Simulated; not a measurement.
# CoSc3C4, HSE06: a self-consistent calculation at fixed positions

Program: an electronic-structure code (development build), plane waves with its own PAW datasets. The cell matches entry 4109719 of the Crystallography Open Database, at 1.014 times its volume per atom.

## Input

Lengths are in Å, energies in eV and positions fractional. Keys for the starting density, mixing and convergence are left out.

```yaml
crystal:
  lattice:
    - [0.0, 4.388627, 0.0]
    - [3.408979, 0.0, 0.0]
    - [1.704489, 2.194313, -6.019884]
  atoms:
    - { symbol: Co, position: [0.0, 0.5, 0.0] }
    - { symbol: Sc, position: [0.5, 0.0, 0.0] }
    - { symbol: Sc, position: [0.81196, 0.81196, 0.37608] }
    - { symbol: Sc, position: [0.18804, 0.18804, 0.62392] }
    - { symbol: C, position: [0.4584, 0.6248, 0.7504] }
    - { symbol: C, position: [0.7912, 0.6248, 0.7504] }
    - { symbol: C, position: [0.5416, 0.3752, 0.2496] }
    - { symbol: C, position: [0.2088, 0.3752, 0.2496] }
kpoints:
  mp_grid: { grid: [3, 4, 2], shift: [0, 0, 0] }
magnetization:
  spin_polarized: false
scf:
  occupations: { method: fermi_dirac }
hamiltonian:
  pseudopotentials: { kind: paw }
  xc: hse06
basis:
  ecutwfc: 420
```

## Result

The hybrid ran on the mesh above. Its free energy and density were then corrected to a 5×6×3 mesh, by adding the change that a PBE run showed between the two meshes.

- Free energy: -12539.2591 eV per cell, -1567.4074 eV per atom (its zero depends on the PAW datasets)
- Valence electrons: 66
- k-points at the start of the run: 14
- Spin: not polarised

Electrons near each atom are the smooth valence density's integral over a sphere (radii in Å: Co 1.39, Sc 1.40, C 1.06). The spheres may overlap, only waves up to 11 Å⁻¹ are summed, and the values aren't ionic charges.

| Atom | Electrons |
|---|---|
| Co 1 | 17.24 |
| Sc 2 | 9.88 |
| Sc 3 | 9.78 |
| Sc 4 | 9.78 |
| C 5 | 4.11 |
| C 6 | 4.11 |
| C 7 | 4.11 |
| C 8 | 4.11 |

Long-wave Fourier components of the smooth valence density, as its integral over the cell times exp(-iG·r), in electrons:

| h k l | d, Å | Re | Im |
|---|---|---|---|
| 0 0 1 | 6.020 | 11.8 | 0.00 |
| 1 0 0 | 4.123 | 8.30 | 0.00 |
| 1 0 1 | 4.123 | 8.30 | 0.00 |
| 0 1 0 | 3.280 | -8.55 | 0.00 |
| 0 1 1 | 3.280 | -8.55 | 0.00 |
| 0 0 2 | 3.010 | 9.77 | 0.00 |
| 1 0 2 | 2.962 | -1.91 | 0.00 |
| 1 0 -1 | 2.962 | -1.92 | 0.00 |
| 1 1 1 | 2.692 | -1.95 | 0.00 |
| 1 -1 0 | 2.692 | -1.95 | 0.00 |
| 0 1 2 | 2.598 | -10.4 | 0.00 |
| 0 1 -1 | 2.598 | -10.4 | 0.00 |
| 1 1 0 | 2.458 | -23.9 | 0.00 |
| 1 1 2 | 2.458 | -23.9 | 0.00 |

This state isn't known to be the ground state.
